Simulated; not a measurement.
# Bi3V12, r2SCAN: a self-consistent calculation at fixed positions

Program: an electronic-structure code (development build), plane waves with its own PAW datasets. The cell is a known structure type with other elements put in, then strained and with its atoms displaced. It was generated, and needn't be a real material.

## Input

Lengths are in Å, energies in eV and positions fractional. Keys for the starting density, mixing and convergence are left out.

```yaml
crystal:
  lattice:
    - [5.313602, 0.034954, 0.060089]
    - [2.597794, -8.856965, 0.168688]
    - [0.888063, 0.086284, -5.509205]
  atoms:
    - { symbol: Bi, position: [0.295245, 0.283698, 0.183497] }
    - { symbol: Bi, position: [0.600628, 0.710738, 0.175298] }
    - { symbol: V, position: [0.269161, 0.995311, 0.031841] }
    - { symbol: Bi, position: [0.748117, 0.006234, 0.848095] }
    - { symbol: V, position: [0.59804, 0.99349, 0.356416] }
    - { symbol: V, position: [0.814262, 0.223521, 0.071252] }
    - { symbol: V, position: [0.065209, 0.763363, 0.083051] }
    - { symbol: V, position: [0.441103, 0.252035, 0.67418] }
    - { symbol: V, position: [0.712341, 0.756353, 0.685559] }
    - { symbol: V, position: [0.007588, 0.147931, 0.52534] }
    - { symbol: V, position: [0.177669, 0.823151, 0.523378] }
    - { symbol: V, position: [0.863788, 0.455572, 0.426078] }
    - { symbol: V, position: [0.311662, 0.52605, 0.448151] }
    - { symbol: V, position: [0.021728, 0.492834, 0.935986] }
    - { symbol: V, position: [0.513499, 0.504525, 0.91435] }
kpoints:
  mp_grid: { grid: [4, 2, 3], shift: [0.0, 0.5, 0.0] }
magnetization:
  spin_polarized: false
scf:
  occupations: { method: fermi_dirac }
  lower_state_search: "off"
hamiltonian:
  pseudopotentials: { kind: paw }
  xc: r2scan
basis:
  ecutwfc: 500
```

## Result

- Free energy: -72228.0337 eV per cell, -4815.2022 eV per atom (its zero depends on the PAW datasets)
- Energy extrapolated to zero smearing: -72227.7173 eV per cell
- Valence electrons: 201
- k-points at the start of the run: 12
- Spin: not polarised

Electrons near each atom are the smooth valence density's integral over a sphere (radii in Å: Bi 1.40, V 1.40). The spheres may overlap, only waves up to 11 Å⁻¹ are summed, and the values aren't ionic charges.

| Atom | Electrons |
|---|---|
| Bi 1 | 13.33 |
| Bi 2 | 13.32 |
| V 3 | 12.14 |
| Bi 4 | 13.41 |
| V 5 | 12.05 |
| V 6 | 12.20 |
| V 7 | 12.15 |
| V 8 | 12.05 |
| V 9 | 12.09 |
| V 10 | 12.00 |
| V 11 | 12.03 |
| V 12 | 12.08 |
| V 13 | 12.07 |
| V 14 | 12.21 |
| V 15 | 12.14 |

Long-wave Fourier components of the smooth valence density, as its integral over the cell times exp(-iG·r), in electrons:

| h k l | d, Å | Re | Im |
|---|---|---|---|
| 0 1 0 | 8.871 | -0.24 | -0.09 |
| 0 0 1 | 5.517 | 8.77 | -8.21 |
| 1 0 0 | 5.051 | -2.66 | 2.39 |
| 1 1 0 | 5.027 | -5.01 | 6.67 |
| 0 1 -1 | 4.750 | -0.51 | -1.85 |
| 0 1 1 | 4.622 | -0.34 | 2.68 |
| 0 2 0 | 4.435 | 1.50 | 0.20 |
| 1 0 1 | 4.041 | -11.6 | 3.91 |
| 1 1 1 | 3.989 | -12.7 | 4.16 |
| 1 -1 0 | 3.945 | 3.87 | 6.73 |
| 1 2 0 | 3.912 | 6.14 | 3.16 |
| 0 2 -1 | 3.509 | 2.00 | -8.09 |
| 1 1 -1 | 3.492 | 12.1 | -2.68 |
| 1 0 -1 | 3.474 | 9.83 | 5.55 |

This state isn't known to be the ground state.
